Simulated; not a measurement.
# Na8O6Co2, PBE: a self-consistent calculation at fixed positions

Program: an electronic-structure code (development build), plane waves with its own PAW datasets. The cell is a slab in vacuum. It was generated, and needn't be a real material.

## Input

Lengths are in Å, energies in eV and positions fractional. Keys for the starting density, mixing and convergence are left out.

```yaml
crystal:
  lattice:
    - [5.76247, 0.0, 0.0]
    - [2.668683, -5.358022, 0.0]
    - [0.0, 0.0, 18.76731]
  atoms:
    - { symbol: Na, position: [0.375033, 0.350035, 0.130847] }
    - { symbol: Na, position: [0.200607, 0.036013, 0.326757] }
    - { symbol: O, position: [0.489278, 0.768933, 0.27609] }
    - { symbol: O, position: [0.377328, 0.033582, 0.075394] }
    - { symbol: Na, position: [0.978627, 0.17381, 0.064698] }
    - { symbol: Na, position: [0.767363, 0.889006, 0.265728] }
    - { symbol: Co, position: [0.786073, 0.486554, 0.215594] }
    - { symbol: Co, position: [0.384137, 0.767564, 0.01138] }
    - { symbol: O, position: [0.033164, 0.60862, 0.190651] }
    - { symbol: O, position: [0.251216, 0.332607, 0.388055] }
    - { symbol: Na, position: [0.794688, 0.820607, 0.100196] }
    - { symbol: Na, position: [0.273651, 0.543971, 0.300802] }
    - { symbol: O, position: [0.787632, 0.233103, 0.180916] }
    - { symbol: O, position: [0.877838, 0.938062, 0.382576] }
    - { symbol: Na, position: [0.241196, 0.869992, 0.168955] }
    - { symbol: Na, position: [0.763096, 0.610115, 0.365219] }
kpoints:
  mp_grid: { grid: [4, 4, 1], shift: [0.0, 0.0, 0.0] }
magnetization:
  spin_polarized: false
scf:
  occupations: { method: fermi_dirac }
  lower_state_search: "off"
hamiltonian:
  pseudopotentials: { kind: paw }
  xc: pbe
basis:
  ecutwfc: 420
```

## Result

- Free energy: -25539.8588 eV per cell, -1596.2412 eV per atom (its zero depends on the PAW datasets)
- Energy extrapolated to zero smearing: -25539.4141 eV per cell
- Valence electrons: 142
- k-points at the start of the run: 10
- Spin: not polarised

Electrons near each atom are the smooth valence density's integral over a sphere (radii in Å: Na 1.40, O 0.95, Co 1.39). The spheres may overlap, only waves up to 11 Å⁻¹ are summed, and the values aren't ionic charges.

| Atom | Electrons |
|---|---|
| Na 1 | 8.50 |
| Na 2 | 8.64 |
| O 3 | 5.63 |
| O 4 | 5.59 |
| Na 5 | 8.48 |
| Na 6 | 8.73 |
| Co 7 | 17.44 |
| Co 8 | 16.17 |
| O 9 | 5.61 |
| O 10 | 5.35 |
| Na 11 | 8.46 |
| Na 12 | 8.53 |
| O 13 | 5.69 |
| O 14 | 5.34 |
| Na 15 | 8.43 |
| Na 16 | 8.37 |

Long-wave Fourier components of the smooth valence density, as its integral over the cell times exp(-iG·r), in electrons:

| h k l | d, Å | Re | Im |
|---|---|---|---|
| 0 0 1 | 18.767 | 32.3 | -100 |
| 0 0 2 | 9.384 | -25.1 | -16.8 |
| 0 0 3 | 6.256 | 14.6 | -8.42 |
| 0 1 0 | 5.358 | -0.59 | 23.6 |
| 1 0 0 | 5.158 | 0.80 | -1.73 |
| 0 1 1 | 5.152 | 20.3 | 15.6 |
| 0 1 -1 | 5.152 | -4.59 | 0.76 |
| 1 1 0 | 4.990 | -1.64 | -22.2 |
| 1 0 1 | 4.974 | -1.89 | -14.7 |
| 1 0 -1 | 4.974 | -17.3 | -0.57 |
| 1 1 1 | 4.823 | 1.59 | -10.5 |
| 1 1 -1 | 4.823 | 20.7 | -22.1 |
| 0 0 4 | 4.692 | -3.17 | -11.6 |
| 0 1 2 | 4.653 | 12.5 | -2.96 |

This state isn't known to be the ground state.
